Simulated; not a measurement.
# Cu2Al2Cl4, a composed functional: a self-consistent calculation at fixed positions

Program: an electronic-structure code (development build), plane waves with its own PAW datasets. The cell is a known structure type with other elements put in, at an estimated volume. It was generated, and needn't be a real material.

## Input

Lengths are in Å, energies in eV and positions fractional. Keys for the starting density, mixing and convergence are left out.

```yaml
crystal:
  lattice:
    - [0.0, 5.655685, 0.0]
    - [5.655685, 0.0, 0.0]
    - [2.827843, 2.827843, -5.537346]
  atoms:
    - { symbol: Cu, position: [0.0, 0.0, 0.0] }
    - { symbol: Cu, position: [0.75, 0.25, 0.5] }
    - { symbol: Al, position: [0.5, 0.5, 0.0] }
    - { symbol: Al, position: [0.25, 0.75, 0.5] }
    - { symbol: Cl, position: [0.375, 0.393, 0.75] }
    - { symbol: Cl, position: [0.607, 0.125, 0.25] }
    - { symbol: Cl, position: [0.875, 0.857, 0.75] }
    - { symbol: Cl, position: [0.143, 0.625, 0.25] }
kpoints:
  mp_grid: { grid: [4, 4, 3], shift: [0.5, 0.5, 0.5] }
magnetization:
  spin_polarized: false
scf:
  occupations: { method: fermi_dirac, width: 0.0489 }
  lower_state_search: "off"
hamiltonian:
  pseudopotentials: { kind: paw }
  xc: { exchange: r2scan, correlation: pbe }
basis:
  ecutwfc: 500
```

## Result

- Free energy: -18674.6262 eV per cell, -2334.3283 eV per atom (its zero depends on the PAW datasets)
- Energy extrapolated to zero smearing: -18674.6059 eV per cell
- Valence electrons: 72
- k-points at the start of the run: 16
- Spin: not polarised

Electrons near each atom are the smooth valence density's integral over a sphere (radii in Å: Cu 1.40, Al 1.40, Cl 1.28). The spheres may overlap, only waves up to 11 Å⁻¹ are summed, and the values aren't ionic charges.

| Atom | Electrons |
|---|---|
| Cu 1 | 18.16 |
| Cu 2 | 18.16 |
| Al 3 | 2.05 |
| Al 4 | 2.05 |
| Cl 5 | 6.33 |
| Cl 6 | 6.33 |
| Cl 7 | 6.33 |
| Cl 8 | 6.33 |

Long-wave Fourier components of the smooth valence density, as its integral over the cell times exp(-iG·r), in electrons:

| h k l | d, Å | Re | Im |
|---|---|---|---|
| 0 1 0 | 5.037 | 14.6 | -14.6 |
| 1 0 0 | 5.037 | 14.6 | 14.6 |
| 0 1 1 | 5.037 | 14.6 | 14.6 |
| 1 0 1 | 5.037 | 14.6 | -14.6 |
| 1 -1 -1 | 3.242 | 31.4 | -15.2 |
| 1 1 0 | 3.242 | 31.4 | 15.2 |
| 1 1 2 | 3.242 | 31.4 | -15.2 |
| 1 -1 1 | 3.242 | 31.4 | 15.2 |
| 0 1 2 | 3.091 | 14.8 | -14.8 |
| 0 1 -1 | 3.091 | 14.8 | 14.8 |
| 1 0 2 | 3.091 | 14.8 | 14.8 |
| 1 0 -1 | 3.091 | 14.8 | -14.8 |
| 0 2 1 | 2.828 | 16.5 | 0.00 |
| 2 0 1 | 2.828 | 16.5 | 0.00 |

This state isn't known to be the ground state.
